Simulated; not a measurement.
# P8W4, PBE: a self-consistent calculation at fixed positions

Program: an electronic-structure code (development build), plane waves with its own PAW datasets. The cell is strained, with displaced atoms. It was generated, and needn't be a real material.

## Input

Lengths are in Å, energies in eV and positions fractional. Keys for the starting density, mixing and convergence are left out.

```yaml
crystal:
  lattice:
    - [6.348627, -0.154439, -0.03263]
    - [1.7233, -5.545715, -0.022381]
    - [0.025637, -0.012677, -4.987367]
  atoms:
    - { symbol: P, position: [0.225613, 0.126112, 0.876817] }
    - { symbol: P, position: [0.727625, 0.15377, 0.903383] }
    - { symbol: P, position: [0.275201, 0.826032, 0.376496] }
    - { symbol: P, position: [0.810669, 0.842817, 0.356053] }
    - { symbol: P, position: [0.158184, 0.430435, 0.261209] }
    - { symbol: P, position: [0.588034, 0.412747, 0.202389] }
    - { symbol: P, position: [0.394527, 0.595149, 0.682121] }
    - { symbol: P, position: [0.891603, 0.578403, 0.699723] }
    - { symbol: W, position: [0.030547, 0.843507, 0.036427] }
    - { symbol: W, position: [0.54144, 0.828731, 0.973546] }
    - { symbol: W, position: [0.434843, 0.175233, 0.476044] }
    - { symbol: W, position: [0.945286, 0.194886, 0.46112] }
kpoints:
  mp_grid: { grid: [3, 3, 4], shift: [0.5, 0.0, 0.5] }
magnetization:
  spin_polarized: false
scf:
  occupations: { method: fermi_dirac }
  lower_state_search: "off"
hamiltonian:
  pseudopotentials: { kind: paw }
  xc: pbe
basis:
  ecutwfc: 420
```

## Result

- Free energy: -47583.8239 eV per cell, -3965.3187 eV per atom (its zero depends on the PAW datasets)
- Energy extrapolated to zero smearing: -47583.7592 eV per cell
- Valence electrons: 96
- k-points at the start of the run: 18
- Spin: not polarised

Electrons near each atom are the smooth valence density's integral over a sphere (radii in Å: P 1.39, W 1.40). The spheres may overlap, only waves up to 11 Å⁻¹ are summed, and the values aren't ionic charges.

| Atom | Electrons |
|---|---|
| P 1 | 5.09 |
| P 2 | 5.17 |
| P 3 | 5.44 |
| P 4 | 5.44 |
| P 5 | 5.18 |
| P 6 | 5.13 |
| P 7 | 5.06 |
| P 8 | 4.79 |
| W 9 | 13.20 |
| W 10 | 12.78 |
| W 11 | 12.88 |
| W 12 | 12.66 |

Long-wave Fourier components of the smooth valence density, as its integral over the cell times exp(-iG·r), in electrons:

| h k l | d, Å | Re | Im |
|---|---|---|---|
| 1 0 0 | 6.017 | 0.13 | -1.32 |
| 0 1 0 | 5.502 | 16.4 | -0.39 |
| 0 0 1 | 4.987 | -0.97 | -6.04 |
| 1 1 0 | 4.919 | 0.52 | 0.07 |
| 1 0 1 | 3.855 | -1.99 | -1.51 |
| 1 0 -1 | 3.824 | 0.25 | 6.72 |
| 0 1 1 | 3.704 | 1.97 | 22.7 |
| 0 1 -1 | 3.686 | 5.99 | 25.3 |
| 1 -1 0 | 3.536 | 1.32 | 0.06 |
| 1 1 1 | 3.521 | 5.98 | -2.75 |
| 1 1 -1 | 3.483 | -2.29 | 3.83 |
| 2 1 0 | 3.088 | 16.2 | 2.95 |
| 2 0 0 | 3.008 | 18.5 | 4.75 |
| 1 -1 1 | 2.887 | -0.23 | -1.69 |

This state isn't known to be the ground state.
